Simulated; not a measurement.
# Ni2F6, r2SCAN: a self-consistent calculation at fixed positions

Program: an electronic-structure code (development build), plane waves with its own PAW datasets. The cell is a known structure type with other elements put in, then strained and with its atoms displaced. It was generated, and needn't be a real material.

## Input

Lengths are in Å, energies in eV and positions fractional. Keys for the starting density, mixing and convergence are left out.

```yaml
crystal:
  lattice:
    - [5.007713, 0.002187, -0.003133]
    - [-2.501963, 4.353082, 0.000252]
    - [-2.50594, 1.44898, 4.369065]
  atoms:
    - { symbol: Ni, position: [0.987296, 0.980413, 0.994101] }
    - { symbol: Ni, position: [0.49143, 0.494151, 0.496692] }
    - { symbol: F, position: [0.654328, 0.756765, 0.756699] }
    - { symbol: F, position: [0.251654, 0.153583, 0.757266] }
    - { symbol: F, position: [0.879314, 0.375284, 0.73497] }
    - { symbol: F, position: [0.345044, 0.24598, 0.244425] }
    - { symbol: F, position: [0.74913, 0.839255, 0.257076] }
    - { symbol: F, position: [0.160452, 0.655788, 0.253049] }
kpoints:
  mp_grid: { grid: [5, 4, 4], shift: [0.0, 0.5, 0.0] }
magnetization:
  spin_polarized: false
scf:
  occupations: { method: gaussian, width: 0.0112 }
  lower_state_search: "off"
hamiltonian:
  pseudopotentials: { kind: paw }
  xc: r2scan
basis:
  ecutwfc: 500
```

## Result

- Free energy: -16545.9326 eV per cell, -2068.2416 eV per atom (its zero depends on the PAW datasets)
- Energy extrapolated to zero smearing: -16545.9325 eV per cell
- Valence electrons: 78
- k-points at the start of the run: 40
- Spin: not polarised

Electrons near each atom are the smooth valence density's integral over a sphere (radii in Å: Ni 1.38, F 0.96). The spheres may overlap, only waves up to 11 Å⁻¹ are summed, and the values aren't ionic charges.

| Atom | Electrons |
|---|---|
| Ni 1 | 18.58 |
| Ni 2 | 18.30 |
| F 3 | 6.75 |
| F 4 | 6.73 |
| F 5 | 6.66 |
| F 6 | 6.70 |
| F 7 | 6.71 |
| F 8 | 6.75 |

Long-wave Fourier components of the smooth valence density, as its integral over the cell times exp(-iG·r), in electrons:

| h k l | d, Å | Re | Im |
|---|---|---|---|
| 0 0 1 | 4.368 | -0.23 | 0.21 |
| 0 1 0 | 4.133 | -0.71 | 2.18 |
| 1 0 0 | 4.121 | 0.68 | -0.61 |
| 1 -1 -1 | 4.120 | 1.42 | -1.19 |
| 0 1 1 | 3.625 | 35.9 | 2.46 |
| 1 0 -1 | 3.622 | 34.8 | -0.79 |
| 1 -1 0 | 3.617 | 36.0 | -0.20 |
| 0 1 -1 | 2.619 | 19.1 | 1.63 |
| 1 -1 -2 | 2.616 | 18.7 | -3.47 |
| 1 0 1 | 2.614 | 18.1 | 2.63 |
| 1 1 0 | 2.512 | 9.43 | 3.04 |
| 1 -2 -1 | 2.510 | 12.6 | -3.39 |
| 2 -1 -1 | 2.504 | 12.1 | 1.86 |
| 1 0 -2 | 2.245 | -0.63 | 1.26 |

This state isn't known to be the ground state.
